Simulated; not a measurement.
# NiZn, r2SCANh: a self-consistent calculation at fixed positions

Program: an electronic-structure code (development build), plane waves with its own PAW datasets. The cell is strained, with displaced atoms. It was generated, and needn't be a real material.

## Input

Lengths are in Å, energies in eV and positions fractional. Keys for the starting density, mixing and convergence are left out.

```yaml
crystal:
  lattice:
    - [2.936811, -0.029658, -0.032612]
    - [-0.029658, 2.983601, 0.017077]
    - [-0.032612, 0.017077, 3.051484]
  atoms:
    - { symbol: Ni, position: [0.000409, 0.983645, 0.902204], spin: 2.0 }
    - { symbol: Zn, position: [0.490118, 0.618095, 0.483609] }
kpoints:
  mp_grid: { grid: [6, 6, 6], shift: [0, 0, 0] }
magnetization:
  spin_polarized: true
scf:
  occupations: { method: fermi_dirac }
hamiltonian:
  pseudopotentials: { kind: paw }
  xc: r2scanh
basis:
  ecutwfc: 500
```

## Result

- Free energy: -9168.8959 eV per cell, -4584.4480 eV per atom (its zero depends on the PAW datasets)
- Energy extrapolated to zero smearing: -9168.8916 eV per cell
- Valence electrons: 30
- k-points at the start of the run: 112
- Spin: collinear
- Total spin moment of the cell: about 0.4 μB

Electrons near each atom are the smooth valence density's integral over a sphere (radii in Å: Ni 1.38, Zn 1.40). The spheres may overlap, only waves up to 11 Å⁻¹ are summed, and the values aren't ionic charges. The spin moments are the program's own, from other spheres that don't overlap.

| Atom | Electrons | Spin moment, μB |
|---|---|---|
| Ni 1 | 17.70 | 0.49 |
| Zn 2 | 11.57 | -0.02 |

Long-wave Fourier components of the smooth valence density, as its integral over the cell times exp(-iG·r), in electrons:

| h k l | d, Å | Re | Im |
|---|---|---|---|
| 0 0 1 | 3.051 | 2.75 | 7.10 |
| 0 1 0 | 2.983 | 7.34 | 7.15 |
| 1 0 0 | 2.936 | 5.18 | -0.55 |
| 0 1 1 | 2.145 | 13.7 | 3.27 |
| 1 0 -1 | 2.139 | 15.8 | -6.68 |
| 0 1 -1 | 2.121 | 14.0 | -10.4 |
| 1 -1 0 | 2.114 | 15.5 | 3.65 |
| 1 0 1 | 2.093 | 15.4 | 7.34 |
| 1 1 0 | 2.072 | 15.8 | -3.05 |
| 1 -1 -1 | 1.757 | 2.68 | -9.88 |
| 1 1 -1 | 1.720 | 4.02 | -0.56 |
| 1 -1 1 | 1.719 | 4.56 | 0.06 |
| 1 1 1 | 1.708 | 2.21 | 9.01 |
| 0 0 2 | 1.525 | 7.56 | 8.60 |

This state isn't known to be the ground state.
